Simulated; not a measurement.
# Tb6, PBE: a self-consistent calculation at fixed positions

Program: an electronic-structure code (development build), plane waves with its own PAW datasets. The cell is a known structure type with other elements put in, then strained and with its atoms displaced. It was generated, and needn't be a real material.

## Input

Lengths are in Å, energies in eV and positions fractional. Keys for the starting density, mixing and convergence are left out.

```yaml
crystal:
  lattice:
    - [-0.06865, 4.456653, 4.275676]
    - [4.265312, -0.075704, 4.28273]
    - [4.269964, 4.468359, -0.080356]
  atoms:
    - { symbol: Tb, position: [0.977604, 0.000137, 0.030995] }
    - { symbol: Tb, position: [0.234687, 0.265896, 0.23011] }
    - { symbol: Tb, position: [0.635573, 0.610869, 0.620402] }
    - { symbol: Tb, position: [0.088514, 0.639723, 0.640345] }
    - { symbol: Tb, position: [0.617208, 0.647039, 0.129971] }
    - { symbol: Tb, position: [0.641478, 0.119317, 0.608462] }
kpoints:
  mp_grid: { grid: [4, 4, 4], shift: [0.0, 0.0, 0.0] }
magnetization:
  spin_polarized: false
scf:
  occupations: { method: fermi_dirac }
  lower_state_search: "off"
hamiltonian:
  pseudopotentials: { kind: paw }
  xc: pbe
basis:
  ecutwfc: 420
```

## Result

- Free energy: -59631.6695 eV per cell, -9938.6116 eV per atom (its zero depends on the PAW datasets)
- Energy extrapolated to zero smearing: -59629.5908 eV per cell
- Valence electrons: 114
- k-points at the start of the run: 36
- Spin: not polarised

Electrons near each atom are the smooth valence density's integral over a sphere (radii in Å: Tb 1.40). The spheres may overlap, only waves up to 11 Å⁻¹ are summed, and the values aren't ionic charges.

| Atom | Electrons |
|---|---|
| Tb 1 | 16.88 |
| Tb 2 | 16.87 |
| Tb 3 | 17.15 |
| Tb 4 | 17.14 |
| Tb 5 | 17.14 |
| Tb 6 | 17.14 |

Long-wave Fourier components of the smooth valence density, as its integral over the cell times exp(-iG·r), in electrons:

| h k l | d, Å | Re | Im |
|---|---|---|---|
| 0 0 1 | 5.085 | -5.52 | 2.77 |
| 0 1 0 | 5.074 | -5.92 | 8.37 |
| 1 0 0 | 5.068 | -1.49 | 12.9 |
| 1 1 1 | 4.961 | -9.33 | -6.30 |
| 1 0 1 | 4.499 | -2.46 | -4.19 |
| 1 1 0 | 4.318 | -2.14 | 1.98 |
| 0 1 1 | 4.301 | -0.88 | -3.19 |
| 0 1 -1 | 3.147 | 23.7 | 2.47 |
| 1 -1 0 | 3.132 | 24.2 | 2.25 |
| 1 1 2 | 3.086 | 23.2 | 1.79 |
| 2 1 1 | 3.085 | 23.9 | -1.11 |
| 1 0 -1 | 3.074 | 23.5 | -4.75 |
| 1 2 1 | 3.022 | 23.3 | -6.47 |
| 1 -1 1 | 2.713 | 32.5 | -22.0 |

This state isn't known to be the ground state.
